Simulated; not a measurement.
# LiGa2Pd, r2SCAN: a self-consistent calculation at fixed positions

Program: an electronic-structure code (development build), plane waves with its own PAW datasets. The cell is strained, with displaced atoms. It was generated, and needn't be a real material.

## Input

Lengths are in Å, energies in eV and positions fractional. Keys for the starting density, mixing and convergence are left out.

```yaml
crystal:
  lattice:
    - [-0.021149, 2.963305, 2.981348]
    - [2.915941, 0.020932, 2.939267]
    - [2.93356, 2.938844, 0.003312]
  atoms:
    - { symbol: Li, position: [0.002876, 0.986486, 0.000345] }
    - { symbol: Ga, position: [0.330302, 0.273701, 0.242632] }
    - { symbol: Ga, position: [0.757003, 0.789745, 0.732574] }
    - { symbol: Pd, position: [0.564501, 0.523733, 0.499134] }
kpoints:
  mp_grid: { grid: [5, 5, 5], shift: [0.5, 0.0, 0.0] }
magnetization:
  spin_polarized: false
scf:
  occupations: { method: fermi_dirac, width: 0.0154 }
  lower_state_search: "off"
hamiltonian:
  pseudopotentials: { kind: paw }
  xc: r2scan
basis:
  ecutwfc: 500
```

## Result

- Free energy: -14772.8698 eV per cell, -3693.2174 eV per atom (its zero depends on the PAW datasets)
- Energy extrapolated to zero smearing: -14772.8693 eV per cell
- Valence electrons: 47
- k-points at the start of the run: 63
- Spin: not polarised

Electrons near each atom are the smooth valence density's integral over a sphere (radii in Å: Li 1.40, Ga 1.40, Pd 1.40). The spheres may overlap, only waves up to 11 Å⁻¹ are summed, and the values aren't ionic charges.

| Atom | Electrons |
|---|---|
| Li 1 | 3.37 |
| Ga 2 | 12.39 |
| Ga 3 | 12.45 |
| Pd 4 | 17.83 |

Long-wave Fourier components of the smooth valence density, as its integral over the cell times exp(-iG·r), in electrons:

| h k l | d, Å | Re | Im |
|---|---|---|---|
| 1 0 0 | 3.434 | -14.1 | 6.27 |
| 1 1 1 | 3.401 | -5.11 | 5.28 |
| 0 0 1 | 3.396 | -11.4 | -0.12 |
| 0 1 0 | 3.369 | -9.61 | 1.89 |
| 1 1 0 | 2.958 | -4.13 | 2.19 |
| 1 0 1 | 2.940 | -4.62 | -1.11 |
| 0 1 1 | 2.935 | -4.65 | 0.70 |
| 2 1 1 | 2.102 | 16.2 | -14.4 |
| 1 0 -1 | 2.097 | 21.9 | -8.02 |
| 1 -1 0 | 2.078 | 22.6 | -3.13 |
| 1 1 2 | 2.076 | 21.2 | -8.23 |
| 1 2 1 | 2.070 | 19.0 | -12.6 |
| 0 1 -1 | 2.070 | 22.7 | -4.93 |
| 2 1 0 | 1.796 | 1.60 | 1.62 |

This state isn't known to be the ground state.
